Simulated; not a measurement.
# In4Mn2, LDA: a self-consistent calculation at fixed positions

Program: an electronic-structure code (development build), plane waves with its own PAW datasets. The cell is a known structure type with other elements put in, at an estimated volume. It was generated, and needn't be a real material.

## Input

Lengths are in Å, energies in eV and positions fractional. Keys for the starting density, mixing and convergence are left out.

```yaml
crystal:
  lattice:
    - [5.16788065, -2.99743176, 0.0]
    - [1.72262722, -2.99743176, -15.34989464]
    - [3.44525344, 0.0, -15.34989464]
  atoms:
    - { symbol: In, position: [0.07087, 0.42313, 0.18213] }
    - { symbol: In, position: [0.57087, 0.92313, 0.68213] }
    - { symbol: In, position: [0.17613, 0.31787, 0.07687] }
    - { symbol: In, position: [0.67613, 0.81787, 0.57687] }
    - { symbol: Mn, position: [0.2899, 0.8697, 0.6303], spin: 4.5, spin_axis: [0.219, 0.0, -0.97572] }
    - { symbol: Mn, position: [0.7899, 0.3697, 0.1303], spin: -4.5, spin_axis: [0.219, 0.0, -0.97572] }
kpoints:
  mp_grid: { grid: [3, 5, 5], shift: [0.0, 0.5, 0.5] }
magnetization:
  noncollinear: true
  spin_orbit: false
scf:
  occupations: { method: fermi_dirac }
hamiltonian:
  pseudopotentials: { kind: paw }
  xc: lda
basis:
  ecutwfc: 420
```

## Result

- Free energy: -29505.9125 eV per cell, -4917.6521 eV per atom (its zero depends on the PAW datasets)
- Energy extrapolated to zero smearing: -29505.8015 eV per cell
- Valence electrons: 82
- k-points at the start of the run: 38
- Spin: spinor wavefunctions
- Total spin moment of the cell: about (0.0, 0.0, 0.0) μB

Electrons near each atom are the smooth valence density's integral over a sphere (radii in Å: In 1.40, Mn 1.40). The spheres may overlap, only waves up to 11 Å⁻¹ are summed, and the values aren't ionic charges. The spin moments are the program's own, under a smooth weight round each atom that overlaps its neighbours', so an atom can show some of a neighbour's spin and they needn't add up to the total.

| Atom | Electrons | Spin moment (x, y, z), μB |
|---|---|---|
| In 1 | 11.58 | 0.00, 0.00, -0.02 |
| In 2 | 11.58 | 0.00, 0.00, 0.02 |
| In 3 | 11.58 | 0.00, 0.00, -0.02 |
| In 4 | 11.58 | 0.00, 0.00, 0.02 |
| Mn 5 | 14.61 | 0.55, 0.00, -2.47 |
| Mn 6 | 14.61 | -0.55, 0.00, 2.47 |

Long-wave Fourier components of the smooth valence density, as its integral over the cell times exp(-iG·r), in electrons:

| h k l | d, Å | Re | Im |
|---|---|---|---|
| 0 1 1 | 15.350 | -69.5 | 0.00 |
| 0 2 2 | 7.675 | 39.8 | 0.00 |
| 0 3 3 | 5.117 | -9.34 | 0.00 |
| 0 4 4 | 3.837 | -8.35 | 0.00 |
| 0 5 5 | 3.070 | 9.57 | 0.00 |
| 1 1 0 | 2.997 | -18.7 | -18.8 |
| 2 1 1 | 2.987 | 17.7 | 19.8 |
| 1 0 1 | 2.987 | 17.7 | -19.8 |
| 1 2 1 | 2.942 | 12.2 | 18.3 |
| 1 0 -1 | 2.942 | 12.2 | 18.3 |
| 2 0 0 | 2.932 | -17.6 | -13.3 |
| 2 2 2 | 2.932 | -17.6 | -13.3 |
| 1 -1 0 | 2.932 | -17.6 | 13.3 |
| 1 1 2 | 2.932 | -17.6 | 13.3 |

This state isn't known to be the ground state.
